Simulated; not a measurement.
# F6MgPd, PBEsol with spin-orbit coupling: a self-consistent calculation at fixed positions

Program: an electronic-structure code (development build), plane waves with its own PAW datasets. The cell is strained, with displaced atoms. It was generated, and needn't be a real material.

## Input

Lengths are in Å, energies in eV and positions fractional. Keys for the starting density, mixing and convergence are left out.

```yaml
crystal:
  lattice:
    - [2.581366, 4.431495, 0.074793]
    - [-2.565897, 4.422563, 0.049251]
    - [0.017889, -2.886734, 4.609563]
  atoms:
    - { symbol: F, position: [0.244104, 0.612468, 0.833882] }
    - { symbol: F, position: [0.934603, 0.275199, 0.845715] }
    - { symbol: F, position: [0.652912, 0.91229, 0.794445] }
    - { symbol: F, position: [0.680853, 0.429193, 0.237564] }
    - { symbol: F, position: [0.083354, 0.779329, 0.240017] }
    - { symbol: F, position: [0.357837, 0.151134, 0.249841] }
    - { symbol: Mg, position: [0.526871, 0.483564, 0.51079] }
    - { symbol: Pd, position: [0.036505, 0.95574, 0.991412], spin: 1, spin_axis: [0.00329, -0.53076, 0.84752] }
kpoints:
  mp_grid: { grid: [4, 4, 4], shift: [0.5, 0.5, 0.5] }
magnetization:
  noncollinear: true
  spin_orbit: true
scf:
  occupations: { method: fermi_dirac }
hamiltonian:
  pseudopotentials: { kind: paw_fr }
  xc: pbesol
basis:
  ecutwfc: 420
```

## Result

- Free energy: -13619.5850 eV per cell, -1702.4481 eV per atom (its zero depends on the PAW datasets)
- Energy extrapolated to zero smearing: -13619.5846 eV per cell
- Valence electrons: 70
- k-points at the start of the run: 64
- Spin: spinor wavefunctions, with every site's spin moment under 0.01 μB

Electrons near each atom are the smooth valence density's integral over a sphere (radii in Å: F 0.96, Mg 1.40, Pd 1.40). The spheres may overlap, only waves up to 11 Å⁻¹ are summed, and the values aren't ionic charges.

| Atom | Electrons |
|---|---|
| F 1 | 6.97 |
| F 2 | 6.70 |
| F 3 | 6.70 |
| F 4 | 6.69 |
| F 5 | 6.73 |
| F 6 | 6.69 |
| Mg 7 | 9.36 |
| Pd 8 | 19.12 |

Long-wave Fourier components of the smooth valence density, as its integral over the cell times exp(-iG·r), in electrons:

| h k l | d, Å | Re | Im |
|---|---|---|---|
| 0 0 1 | 4.649 | 15.7 | -1.15 |
| 1 0 0 | 4.272 | 6.86 | -2.60 |
| 0 1 0 | 4.240 | 4.10 | 2.35 |
| 1 1 -1 | 4.185 | 8.24 | 3.18 |
| 1 1 0 | 3.785 | 22.8 | 2.42 |
| 0 1 -1 | 3.738 | 21.4 | 2.69 |
| 1 0 -1 | 3.717 | 26.0 | -7.12 |
| 1 0 1 | 2.777 | 15.9 | -1.23 |
| 0 1 1 | 2.751 | 12.5 | 4.37 |
| 1 1 -2 | 2.703 | 16.7 | -3.53 |
| 1 -1 0 | 2.574 | 8.48 | -8.34 |
| 2 1 -1 | 2.563 | 0.03 | -5.63 |
| 1 2 -1 | 2.556 | -2.11 | 5.19 |
| 1 1 1 | 2.390 | 3.86 | -0.95 |

This state isn't known to be the ground state.
